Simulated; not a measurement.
# Rh6Nb2, PBE: a self-consistent calculation at fixed positions

Program: an electronic-structure code (development build), plane waves with its own PAW datasets. The cell is strained, with displaced atoms. It was generated, and needn't be a real material.

## Input

Lengths are in Å, energies in eV and positions fractional. Keys for the starting density, mixing and convergence are left out.

```yaml
crystal:
  lattice:
    - [7.76105, -0.06011, -0.003323]
    - [-0.030055, 3.983272, 0.031208]
    - [-0.001661, 0.031208, 4.039056]
  atoms:
    - { symbol: Rh, position: [0.005356, 0.489753, 0.496435] }
    - { symbol: Rh, position: [0.497255, 0.486633, 0.502547] }
    - { symbol: Rh, position: [0.249078, 0.990438, 0.505294] }
    - { symbol: Rh, position: [0.752189, 0.007434, 0.499167] }
    - { symbol: Rh, position: [0.25342, 0.487908, 0.998619] }
    - { symbol: Rh, position: [0.757491, 0.515419, 0.995617] }
    - { symbol: Nb, position: [0.005448, 0.008105, 0.003685] }
    - { symbol: Nb, position: [0.504271, 0.991232, 0.001279] }
kpoints:
  mp_grid: { grid: [3, 5, 5], shift: [0.5, 0.0, 0.5] }
magnetization:
  spin_polarized: false
scf:
  occupations: { method: fermi_dirac }
  lower_state_search: "off"
hamiltonian:
  pseudopotentials: { kind: paw }
  xc: pbe
basis:
  ecutwfc: 420
```

## Result

- Free energy: -47525.8246 eV per cell, -5940.7281 eV per atom (its zero depends on the PAW datasets)
- Energy extrapolated to zero smearing: -47525.7320 eV per cell
- Valence electrons: 128
- k-points at the start of the run: 38
- Spin: not polarised

Electrons near each atom are the smooth valence density's integral over a sphere (radii in Å: Rh 1.40, Nb 1.40). The spheres may overlap, only waves up to 11 Å⁻¹ are summed, and the values aren't ionic charges.

| Atom | Electrons |
|---|---|
| Rh 1 | 16.31 |
| Rh 2 | 16.29 |
| Rh 3 | 16.33 |
| Rh 4 | 16.29 |
| Rh 5 | 16.33 |
| Rh 6 | 16.29 |
| Nb 7 | 11.29 |
| Nb 8 | 11.25 |

Long-wave Fourier components of the smooth valence density, as its integral over the cell times exp(-iG·r), in electrons:

| h k l | d, Å | Re | Im |
|---|---|---|---|
| 1 0 0 | 7.760 | 0.70 | -0.90 |
| 0 0 1 | 4.039 | -8.51 | 0.48 |
| 0 1 0 | 3.983 | -8.36 | -1.45 |
| 2 0 0 | 3.880 | -8.44 | 0.48 |
| 1 0 -1 | 3.583 | -0.15 | 1.11 |
| 1 0 1 | 3.582 | 0.32 | -0.04 |
| 1 -1 0 | 3.565 | 0.80 | 1.14 |
| 1 1 0 | 3.521 | -0.95 | 0.05 |
| 0 1 1 | 2.858 | -7.81 | 1.41 |
| 0 1 -1 | 2.814 | -7.66 | 1.81 |
| 2 -1 0 | 2.801 | -7.71 | 0.17 |
| 2 0 -1 | 2.799 | -7.62 | 1.70 |
| 2 0 1 | 2.797 | -7.73 | -0.11 |
| 2 1 0 | 2.758 | -7.77 | -3.41 |

This state isn't known to be the ground state.
